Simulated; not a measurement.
# N2Cs2, r2SCAN: a self-consistent calculation at fixed positions

Program: an electronic-structure code (development build), plane waves with its own PAW datasets. The cell is disordered. It was generated, and needn't be a real material.

## Input

Lengths are in Å, energies in eV and positions fractional. Keys for the starting density, mixing and convergence are left out.

```yaml
crystal:
  lattice:
    - [5.756504, -0.32158, 0.18927]
    - [0.311001, 5.706089, -0.085509]
    - [-0.077469, 0.59194, 4.990291]
  atoms:
    - { symbol: "N", position: [0.403057, 0.891042, 0.50403] }
    - { symbol: "N", position: [0.148948, 0.823112, 0.907278] }
    - { symbol: Cs, position: [0.566427, 0.174342, 0.968995] }
    - { symbol: Cs, position: [0.0621, 0.479449, 0.434133] }
kpoints:
  mp_grid: { grid: [3, 3, 4], shift: [0.5, 0.0, 0.0] }
magnetization:
  spin_polarized: false
scf:
  occupations: { method: fermi_dirac }
  lower_state_search: "off"
hamiltonian:
  pseudopotentials: { kind: paw }
  xc: r2scan
basis:
  ecutwfc: 500
```

## Result

- Free energy: -12134.3200 eV per cell, -3033.5800 eV per atom (its zero depends on the PAW datasets)
- Energy extrapolated to zero smearing: -12134.2193 eV per cell
- Valence electrons: 28
- k-points at the start of the run: 19
- Spin: not polarised

Electrons near each atom are the smooth valence density's integral over a sphere (radii in Å: N 1.02, Cs 1.40). The spheres may overlap, only waves up to 11 Å⁻¹ are summed, and the values aren't ionic charges.

| Atom | Electrons |
|---|---|
| N 1 | 4.23 |
| N 2 | 4.22 |
| Cs 3 | 6.67 |
| Cs 4 | 6.67 |

Long-wave Fourier components of the smooth valence density, as its integral over the cell times exp(-iG·r), in electrons:

| h k l | d, Å | Re | Im |
|---|---|---|---|
| 1 0 0 | 5.768 | -0.99 | -6.37 |
| 0 1 0 | 5.685 | 2.39 | 0.78 |
| 0 0 1 | 4.999 | -0.39 | 1.45 |
| 1 -1 0 | 4.055 | -13.8 | -3.96 |
| 1 1 0 | 4.043 | -1.88 | 2.64 |
| 0 1 1 | 3.960 | 3.01 | 0.32 |
| 1 0 1 | 3.798 | -1.63 | 1.69 |
| 1 0 -1 | 3.758 | -3.06 | 3.97 |
| 0 1 -1 | 3.578 | 5.36 | -5.54 |
| 1 1 1 | 3.275 | 6.29 | 9.83 |
| 1 -1 -1 | 3.255 | -0.56 | -6.43 |
| 1 -1 1 | 3.054 | 4.75 | -6.35 |
| 1 1 -1 | 3.027 | 6.90 | 3.11 |
| 2 0 0 | 2.884 | 4.01 | -4.03 |

This state isn't known to be the ground state.
